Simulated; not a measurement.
# Te4K4Na4, PBE: a self-consistent calculation at fixed positions

Program: an electronic-structure code (development build), plane waves with its own PAW datasets. The cell is strained, with displaced atoms. It was generated, and needn't be a real material.

## Input

Lengths are in Å, energies in eV and positions fractional. Keys for the starting density, mixing and convergence are left out.

```yaml
crystal:
  lattice:
    - [8.541747, 0.035373, 0.000439]
    - [0.021312, 5.180703, -0.001671]
    - [0.000477, -0.003015, 9.416458]
  atoms:
    - { symbol: Te, position: [0.288139, 0.238812, 0.894888] }
    - { symbol: Te, position: [0.202071, 0.745684, 0.380139] }
    - { symbol: Te, position: [0.792764, 0.257374, 0.607748] }
    - { symbol: Te, position: [0.723857, 0.732619, 0.086726] }
    - { symbol: K, position: [0.013578, 0.258904, 0.189511] }
    - { symbol: K, position: [0.485239, 0.780582, 0.687041] }
    - { symbol: K, position: [0.519038, 0.26732, 0.316862] }
    - { symbol: K, position: [0.977125, 0.749956, 0.825923] }
    - { symbol: Na, position: [0.151379, 0.261978, 0.56213] }
    - { symbol: Na, position: [0.35807, 0.739159, 0.06649] }
    - { symbol: Na, position: [0.641314, 0.222471, 0.939872] }
    - { symbol: Na, position: [0.854337, 0.767901, 0.418778] }
kpoints:
  mp_grid: { grid: [2, 4, 2], shift: [0.5, 0.5, 0.0] }
magnetization:
  spin_polarized: false
scf:
  occupations: { method: fermi_dirac }
  lower_state_search: "off"
hamiltonian:
  pseudopotentials: { kind: paw }
  xc: pbe
basis:
  ecutwfc: 420
```

## Result

- Free energy: -40028.5177 eV per cell, -3335.7098 eV per atom (its zero depends on the PAW datasets)
- Energy extrapolated to zero smearing: -40028.5177 eV per cell
- Valence electrons: 136
- k-points at the start of the run: 8
- Spin: not polarised

Electrons near each atom are the smooth valence density's integral over a sphere (radii in Å: Te 1.40, K 1.40, Na 1.40). The spheres may overlap, only waves up to 11 Å⁻¹ are summed, and the values aren't ionic charges.

| Atom | Electrons |
|---|---|
| Te 1 | 14.16 |
| Te 2 | 14.16 |
| Te 3 | 14.14 |
| Te 4 | 14.18 |
| K 5 | 7.83 |
| K 6 | 7.82 |
| K 7 | 7.81 |
| K 8 | 7.83 |
| Na 9 | 8.25 |
| Na 10 | 8.26 |
| Na 11 | 8.30 |
| Na 12 | 8.26 |

Long-wave Fourier components of the smooth valence density, as the integral over the cell of the density times exp(-iG·r), in electrons:

| h k l | d, Å | Re | Im |
|---|---|---|---|
| 0 0 1 | 9.416 | 2.78 | -0.89 |
| 1 0 0 | 8.541 | 1.84 | 0.85 |
| 1 0 1 | 6.327 | -18.1 | -1.26 |
| 1 0 -1 | 6.326 | -15.2 | 3.30 |
| 0 1 0 | 5.181 | -0.21 | -0.03 |
| 0 0 2 | 4.708 | 14.7 | 3.12 |
| 0 1 -1 | 4.540 | -18.5 | -0.79 |
| 0 1 1 | 4.538 | 19.4 | 5.92 |
| 1 1 0 | 4.446 | -2.42 | 1.45 |
| 1 -1 0 | 4.413 | -0.49 | -1.55 |
| 2 0 0 | 4.271 | -25.1 | 1.56 |
| 1 0 2 | 4.123 | 23.5 | 4.28 |
| 1 0 -2 | 4.123 | -26.2 | 2.15 |
| 1 1 -1 | 4.021 | -18.6 | 3.90 |

This state isn't known to be the ground state.
